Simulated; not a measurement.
# Pt, a composed functional: a self-consistent calculation at fixed positions

Program: an electronic-structure code (development build), plane waves with its own PAW datasets. The cell is a known structure type with other elements put in, then strained and with its atoms displaced. It was generated, and needn't be a real material.

## Input

Lengths are in Å, energies in eV and positions fractional. Keys for the starting density, mixing and convergence are left out.

```yaml
crystal:
  lattice:
    - [-0.004754, 2.099332, 2.099005]
    - [2.0374, 0.045312, 2.04894]
    - [2.038708, 2.050575, 0.044004]
  atoms:
    - { symbol: Pt, position: [0.060385, 0.187864, 0.865082] }
kpoints:
  mp_grid: { grid: [7, 8, 8], shift: [0.0, 0.5, 0.0] }
magnetization:
  spin_polarized: false
scf:
  occupations: { method: methfessel_paxton, width: 0.0283 }
  lower_state_search: "off"
hamiltonian:
  pseudopotentials: { kind: paw }
  xc: { exchange: { rpbe: 0.18, pbe: 0.82 }, correlation: pbesol }
basis:
  ecutwfc: 420
```

## Result

- Free energy: -12540.9030 eV per cell, -12540.9030 eV per atom (its zero depends on the PAW datasets)
- Energy extrapolated to zero smearing: -12540.9030 eV per cell
- Valence electrons: 18
- k-points at the start of the run: 224
- Spin: not polarised

Electrons near each atom are the smooth valence density's integral over a sphere (radii in Å: Pt 1.40). The spheres may overlap, only waves up to 11 Å⁻¹ are summed, and the values aren't ionic charges.

| Atom | Electrons |
|---|---|
| Pt 1 | 16.82 |

Long-wave Fourier components of the smooth valence density, as its integral over the cell times exp(-iG·r), in electrons:

| h k l | d, Å | Re | Im |
|---|---|---|---|
| 1 0 0 | 2.404 | 7.83 | -3.12 |
| 1 1 1 | 2.397 | 6.35 | -5.48 |
| 0 0 1 | 2.330 | 5.34 | 6.05 |
| 0 1 0 | 2.328 | 3.07 | -7.47 |
| 1 0 1 | 2.051 | 5.95 | 3.01 |
| 1 1 0 | 2.050 | 0.07 | -6.68 |
| 0 1 1 | 2.040 | 6.24 | -2.16 |
| 2 1 1 | 1.484 | 1.50 | -2.89 |
| 1 0 -1 | 1.448 | 1.02 | -2.84 |
| 1 -1 0 | 1.448 | 2.10 | 2.17 |
| 1 1 2 | 1.445 | 2.98 | 0.41 |
| 1 2 1 | 1.444 | -0.95 | -2.84 |
| 0 1 -1 | 1.418 | -1.25 | -2.55 |
| 2 1 0 | 1.253 | -0.65 | -1.68 |

This state isn't known to be the ground state.
